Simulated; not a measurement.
# O4Cu2Sr2, PBE +U: a self-consistent calculation at fixed positions

Program: an electronic-structure code (development build), plane waves with its own PAW datasets. The cell matches entry 1525982 of the Crystallography Open Database, at 0.994 times its volume per atom.

## Input

Lengths are in Å, energies in eV and positions fractional. Keys for the starting density, mixing and convergence are left out.

```yaml
crystal:
  lattice:
    - [1.7825092, 8.14355196, 0.0]
    - [1.7825092, -8.14355196, 0.0]
    - [0.0, 0.0, -3.87640858]
  atoms:
    - { symbol: O, position: [0.942, 0.058, 0.75] }
    - { symbol: O, position: [0.058, 0.942, 0.25] }
    - { symbol: O, position: [0.181, 0.819, 0.75] }
    - { symbol: O, position: [0.819, 0.181, 0.25] }
    - { symbol: Cu, position: [0.062, 0.938, 0.75], spin: 0.52 }
    - { symbol: Cu, position: [0.938, 0.062, 0.25], spin: 0.52 }
    - { symbol: Sr, position: [0.32, 0.68, 0.75] }
    - { symbol: Sr, position: [0.68, 0.32, 0.25] }
kpoints:
  mp_grid: { grid: [5, 5, 5], shift: [0.5, 0.5, 0.5] }
magnetization:
  spin_polarized: true
scf:
  occupations: { method: gaussian, width: 0.1402 }
  lower_state_search: "off"
hamiltonian:
  pseudopotentials: { kind: paw }
  xc: pbe
  hubbard: { projectors: atomic, sites: [{ species: Cu, l: d, u_eff: 5.75 }] }
basis:
  ecutwfc: 420
```

## Result

- Free energy: -22609.8788 eV per cell, -2826.2348 eV per atom (its zero depends on the PAW datasets)
- Valence electrons: 82
- Spin: collinear
- Total spin moment of the cell: about 0.4 μB

Electrons near each atom are the smooth valence density's integral over a sphere (radii in Å: O 0.95, Cu 1.40, Sr 1.40). The spheres may overlap, only waves up to 11 Å⁻¹ are summed, and the values aren't ionic charges. The spin moments are the program's own, from other spheres that don't overlap.

| Atom | Electrons | Spin moment, μB |
|---|---|---|
| O 1 | 5.62 | 0.05 |
| O 2 | 5.62 | 0.05 |
| O 3 | 5.67 | 0.01 |
| O 4 | 5.67 | 0.01 |
| Cu 5 | 19.17 | 0.12 |
| Cu 6 | 19.17 | 0.12 |
| Sr 7 | 8.19 | 0.00 |
| Sr 8 | 8.19 | 0.00 |

Long-wave Fourier components of the smooth valence density, as its integral over the cell times exp(-iG·r), in electrons:

| h k l | d, Å | Re | Im |
|---|---|---|---|
| 1 -1 0 | 8.144 | 15.9 | 0.00 |
| 2 -2 0 | 4.072 | -2.48 | 0.00 |
| 1 -1 1 | 3.500 | 14.1 | 0.00 |
| 1 -1 -1 | 3.500 | -14.1 | 0.00 |
| 0 1 0 | 3.483 | 37.0 | 0.00 |
| 1 0 0 | 3.483 | 37.0 | 0.00 |
| 1 -2 0 | 2.980 | 15.6 | 0.00 |
| 2 -1 0 | 2.980 | 15.6 | 0.00 |
| 2 -2 1 | 2.808 | 19.4 | 0.00 |
| 2 -2 -1 | 2.808 | -19.4 | 0.00 |
| 3 -3 0 | 2.715 | -9.58 | 0.00 |
| 0 1 1 | 2.591 | -21.8 | 0.00 |
| 0 1 -1 | 2.591 | 21.8 | 0.00 |
| 1 0 1 | 2.591 | 21.8 | 0.00 |

This state isn't known to be the ground state.
